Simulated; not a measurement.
# Lu2F6Co, r2SCAN +U: a self-consistent calculation at fixed positions

Program: an electronic-structure code (development build), plane waves with its own PAW datasets. The cell is a known structure type with other elements put in, at an estimated volume. It was generated, and needn't be a real material.

## Input

Lengths are in Å, energies in eV and positions fractional. Keys for the starting density, mixing and convergence are left out.

```yaml
crystal:
  lattice:
    - [0.0, 3.996781, 3.996781]
    - [3.996781, 0.0, 3.996781]
    - [3.996781, 3.996781, 0.0]
  atoms:
    - { symbol: Lu, position: [0.25, 0.25, 0.25] }
    - { symbol: Lu, position: [0.75, 0.75, 0.75] }
    - { symbol: F, position: [0.805, 0.195, 0.195] }
    - { symbol: F, position: [0.195, 0.805, 0.195] }
    - { symbol: F, position: [0.195, 0.805, 0.805] }
    - { symbol: F, position: [0.805, 0.195, 0.805] }
    - { symbol: F, position: [0.195, 0.195, 0.805] }
    - { symbol: F, position: [0.805, 0.805, 0.195] }
    - { symbol: Co, position: [0.0, 0.0, 0.0] }
kpoints:
  mp_grid: { grid: [4, 4, 4], shift: [0.0, 0.0, 0.0] }
magnetization:
  spin_polarized: false
scf:
  occupations: { method: methfessel_paxton, width: 0.0762 }
  lower_state_search: "off"
hamiltonian:
  pseudopotentials: { kind: paw }
  xc: r2scan
  hubbard:
    projectors: all-electron-ortho-atomic
    sites: [{ species: Lu, l: f, u_eff: 3.28 }]
basis:
  ecutwfc: 500
```

## Result

- Free energy: -39470.9451 eV per cell, -4385.6606 eV per atom (its zero depends on the PAW datasets)
- Energy extrapolated to zero smearing: -39470.9447 eV per cell
- Valence electrons: 109
- k-points at the start of the run: 8
- Spin: not polarised

Electrons near each atom are the smooth valence density's integral over a sphere (radii in Å: Lu 1.40, F 0.96, Co 1.39). The spheres may overlap, only waves up to 11 Å⁻¹ are summed, and the values aren't ionic charges.

| Atom | Electrons |
|---|---|
| Lu 1 | 22.54 |
| Lu 2 | 22.54 |
| F 3 | 6.97 |
| F 4 | 6.97 |
| F 5 | 6.97 |
| F 6 | 6.97 |
| F 7 | 6.97 |
| F 8 | 6.97 |
| Co 9 | 25.35 |

Eigenvalues of the Hubbard occupation matrices (for one spin):

- Lu 1 4f: 1.00 1.00 1.00 1.00 1.00 1.00 1.00
- Lu 2 4f: 1.00 1.00 1.00 1.00 1.00 1.00 1.00

Long-wave Fourier components of the smooth valence density, as its integral over the cell times exp(-iG·r), in electrons:

| h k l | d, Å | Re | Im |
|---|---|---|---|
| 0 0 1 | 4.615 | 27.4 | 0.00 |
| 0 1 0 | 4.615 | 27.4 | 0.00 |
| 1 0 0 | 4.615 | 27.4 | 0.00 |
| 1 1 1 | 4.615 | 27.4 | 0.00 |
| 0 1 1 | 3.997 | -10.2 | 0.00 |
| 1 0 1 | 3.997 | -10.2 | 0.00 |
| 1 1 0 | 3.997 | -10.2 | 0.00 |
| 0 1 -1 | 2.826 | 39.4 | 0.00 |
| 1 0 -1 | 2.826 | 39.4 | 0.00 |
| 1 1 2 | 2.826 | 39.4 | 0.00 |
| 1 2 1 | 2.826 | 39.4 | 0.00 |
| 1 -1 0 | 2.826 | 39.4 | 0.00 |
| 2 1 1 | 2.826 | 39.4 | 0.00 |
| 0 1 2 | 2.410 | 9.25 | 0.00 |

This state isn't known to be the ground state.
